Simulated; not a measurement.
# CrRb2F6, HSE06: a self-consistent calculation at fixed positions

Program: an electronic-structure code (development build), plane waves with its own PAW datasets. The cell matches entry 1541454 of the Crystallography Open Database, at 0.999 times its volume per atom.

## Input

Lengths are in Å, energies in eV and positions fractional. Keys for the starting density, mixing and convergence are left out.

```yaml
crystal:
  lattice:
    - [0.0, 4.25972, 4.25972]
    - [4.25972, 0.0, 4.25972]
    - [4.25972, 4.25972, 0.0]
  atoms:
    - { symbol: Cr, position: [0.0, 0.0, 0.0] }
    - { symbol: Rb, position: [0.25, 0.25, 0.25] }
    - { symbol: Rb, position: [0.75, 0.75, 0.75] }
    - { symbol: F, position: [0.798, 0.202, 0.202] }
    - { symbol: F, position: [0.202, 0.798, 0.202] }
    - { symbol: F, position: [0.202, 0.798, 0.798] }
    - { symbol: F, position: [0.798, 0.202, 0.798] }
    - { symbol: F, position: [0.202, 0.202, 0.798] }
    - { symbol: F, position: [0.798, 0.798, 0.202] }
kpoints:
  mp_grid: { grid: [2, 2, 2], shift: [0, 0, 0] }
magnetization:
  spin_polarized: false
scf:
  occupations: { method: fermi_dirac, width: 0.0105 }
hamiltonian:
  pseudopotentials: { kind: paw }
  xc: hse06
basis:
  ecutwfc: 420
```

## Result

The hybrid ran on the mesh above. Its free energy and density were then corrected to a 4×4×4 mesh, by adding the change that a PBE run showed between the two meshes.

- Free energy: -14769.4330 eV per cell, -1641.0481 eV per atom (its zero depends on the PAW datasets)
- Valence electrons: 74
- k-points at the start of the run: 3
- Spin: not polarised

Electrons near each atom are the smooth valence density's integral over a sphere (radii in Å: Cr 1.40, Rb 1.40, F 0.96). The spheres may overlap, only waves up to 11 Å⁻¹ are summed, and the values aren't ionic charges.

| Atom | Electrons |
|---|---|
| Cr 1 | 17.35 |
| Rb 2 | 7.46 |
| Rb 3 | 7.46 |
| F 4 | 6.82 |
| F 5 | 6.82 |
| F 6 | 6.82 |
| F 7 | 6.82 |
| F 8 | 6.82 |
| F 9 | 6.82 |

Long-wave Fourier components of the smooth valence density, as its integral over the cell times exp(-iG·r), in electrons:

| h k l | d, Å | Re | Im |
|---|---|---|---|
| 0 0 1 | 4.919 | 23.0 | 0.00 |
| 0 1 0 | 4.919 | 23.0 | 0.00 |
| 1 0 0 | 4.919 | 23.0 | 0.00 |
| 1 1 1 | 4.919 | 23.0 | 0.00 |
| 0 1 1 | 4.260 | 14.0 | 0.00 |
| 1 0 1 | 4.260 | 14.0 | 0.00 |
| 1 1 0 | 4.260 | 14.0 | 0.00 |
| 0 1 -1 | 3.012 | 10.4 | 0.00 |
| 1 0 -1 | 3.012 | 10.4 | 0.00 |
| 1 1 2 | 3.012 | 10.4 | 0.00 |
| 1 2 1 | 3.012 | 10.4 | 0.00 |
| 1 -1 0 | 3.012 | 10.4 | 0.00 |
| 2 1 1 | 3.012 | 10.4 | 0.00 |
| 0 1 2 | 2.569 | 6.24 | 0.00 |

This state isn't known to be the ground state.
